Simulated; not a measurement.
# F6KErCs2, PBE: a self-consistent calculation at fixed positions

Program: an electronic-structure code (development build), plane waves with its own PAW datasets. The cell is a known structure type with other elements put in, at an estimated volume. It was generated, and needn't be a real material.

## Input

Lengths are in Å, energies in eV and positions fractional. Keys for the starting density, mixing and convergence are left out.

```yaml
crystal:
  lattice:
    - [0.0, 4.66512431, 4.66512431]
    - [4.66512431, 0.0, 4.66512431]
    - [4.66512431, 4.66512431, 0.0]
  atoms:
    - { symbol: F, position: [0.77, 0.23, 0.23] }
    - { symbol: F, position: [0.23, 0.77, 0.23] }
    - { symbol: F, position: [0.23, 0.77, 0.77] }
    - { symbol: F, position: [0.77, 0.23, 0.77] }
    - { symbol: F, position: [0.23, 0.23, 0.77] }
    - { symbol: F, position: [0.77, 0.77, 0.23] }
    - { symbol: K, position: [0.5, 0.5, 0.5] }
    - { symbol: Er, position: [0.0, 0.0, 0.0] }
    - { symbol: Cs, position: [0.25, 0.25, 0.25] }
    - { symbol: Cs, position: [0.75, 0.75, 0.75] }
kpoints:
  mp_grid: { grid: [4, 4, 4], shift: [0.0, 0.0, 0.0] }
magnetization:
  spin_polarized: true
scf:
  occupations: { method: cold, width: 0.0581 }
hamiltonian:
  pseudopotentials: { kind: paw }
  xc: pbe
basis:
  ecutwfc: 420
```

## Result

- Free energy: -29832.4820 eV per cell, -2983.2482 eV per atom (its zero depends on the PAW datasets)
- Energy extrapolated to zero smearing: -29832.4820 eV per cell
- Valence electrons: 91
- k-points at the start of the run: 36 (the crystal's symmetry wasn't imposed)
- Spin: collinear
- Total spin moment of the cell: about 3.0 μB

Electrons near each atom are the smooth valence density's integral over a sphere (radii in Å: F 0.96, K 1.40, Er 1.40, Cs 1.40). The spheres may overlap, only waves up to 11 Å⁻¹ are summed, and the values aren't ionic charges. The spin moments are the program's own, from other spheres that don't overlap.

| Atom | Electrons | Spin moment, μB |
|---|---|---|
| F 1 | 6.72 | 0.01 |
| F 2 | 6.72 | 0.01 |
| F 3 | 6.72 | 0.01 |
| F 4 | 6.72 | 0.01 |
| F 5 | 6.72 | 0.01 |
| F 6 | 6.72 | 0.01 |
| K 7 | 7.93 | 0.00 |
| Er 8 | 20.17 | 2.90 |
| Cs 9 | 6.69 | 0.00 |
| Cs 10 | 6.69 | 0.00 |

Long-wave Fourier components of the smooth valence density, as its integral over the cell times exp(-iG·r), in electrons:

| h k l | d, Å | Re | Im |
|---|---|---|---|
| 0 0 1 | 5.387 | 16.3 | 0.00 |
| 0 1 0 | 5.387 | 16.3 | 0.00 |
| 1 0 0 | 5.387 | 16.3 | 0.00 |
| 1 1 1 | 5.387 | 16.3 | 0.00 |
| 0 1 1 | 4.665 | 27.0 | 0.00 |
| 1 0 1 | 4.665 | 27.0 | 0.00 |
| 1 1 0 | 4.665 | 27.0 | 0.00 |
| 0 1 -1 | 3.299 | 17.0 | 0.00 |
| 1 0 -1 | 3.299 | 17.0 | 0.00 |
| 1 1 2 | 3.299 | 17.0 | 0.00 |
| 1 -1 0 | 3.299 | 17.0 | 0.00 |
| 1 2 1 | 3.299 | 17.0 | 0.00 |
| 2 1 1 | 3.299 | 17.0 | 0.00 |
| 0 1 2 | 2.813 | 7.79 | 0.00 |

This state isn't known to be the ground state. An open f shell has many self-consistent states, and a run often ends in a higher one.
